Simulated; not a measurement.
# SnO3Ca, a composed functional: a self-consistent calculation at fixed positions

Program: an electronic-structure code (development build), plane waves with its own PAW datasets. The cell matches entry 1541988 of the Crystallography Open Database, at 0.974 times its volume per atom.

## Input

Lengths are in Å, energies in eV and positions fractional. Keys for the starting density, mixing and convergence are left out.

```yaml
crystal:
  lattice:
    - [3.767219, 0.0, 0.0]
    - [0.0, 3.767219, 0.0]
    - [0.0, 0.0, 3.767219]
  atoms:
    - { symbol: Sn, position: [0.0, 0.0, 0.0] }
    - { symbol: O, position: [0.0, 0.5, 0.5] }
    - { symbol: O, position: [0.5, 0.0, 0.5] }
    - { symbol: O, position: [0.5, 0.5, 0.0] }
    - { symbol: Ca, position: [0.5, 0.5, 0.5] }
kpoints:
  mp_grid: { grid: [5, 5, 5], shift: [0.0, 0.0, 0.0] }
magnetization:
  spin_polarized: false
scf:
  occupations: { method: cold, width: 0.0102 }
  lower_state_search: "off"
hamiltonian:
  pseudopotentials: { kind: paw }
  xc: { exchange: { pbe: 0.37, rpw86: 0.63 }, correlation: pbe }
basis:
  ecutwfc: 420
```

## Result

- Free energy: -9589.8734 eV per cell, -1917.9747 eV per atom (its zero depends on the PAW datasets)
- Energy extrapolated to zero smearing: -9589.8732 eV per cell
- Valence electrons: 42
- k-points at the start of the run: 10
- Spin: not polarised

Electrons near each atom are the smooth valence density's integral over a sphere (radii in Å: Sn 1.40, O 0.95, Ca 1.40). The spheres may overlap, only waves up to 11 Å⁻¹ are summed, and the values aren't ionic charges.

| Atom | Electrons |
|---|---|
| Sn 1 | 11.87 |
| O 2 | 5.71 |
| O 3 | 5.71 |
| O 4 | 5.71 |
| Ca 5 | 11.11 |

Long-wave Fourier components of the smooth valence density, as the integral over the cell of the density times exp(-iG·r), in electrons:

| h k l | d, Å | Re | Im |
|---|---|---|---|
| 0 0 1 | 3.767 | -2.42 | 0.00 |
| 0 1 0 | 3.767 | -2.42 | 0.00 |
| 1 0 0 | 3.767 | -2.42 | 0.00 |
| 0 1 1 | 2.664 | 8.31 | 0.00 |
| 0 1 -1 | 2.664 | 8.31 | 0.00 |
| 1 0 1 | 2.664 | 8.31 | 0.00 |
| 1 0 -1 | 2.664 | 8.31 | 0.00 |
| 1 1 0 | 2.664 | 8.31 | 0.00 |
| 1 -1 0 | 2.664 | 8.31 | 0.00 |
| 1 1 1 | 2.175 | 11.9 | 0.00 |
| 1 1 -1 | 2.175 | 11.9 | 0.00 |
| 1 -1 1 | 2.175 | 11.9 | 0.00 |
| 1 -1 -1 | 2.175 | 11.9 | 0.00 |
| 0 0 2 | 1.884 | 16.5 | 0.00 |

This state isn't known to be the ground state.
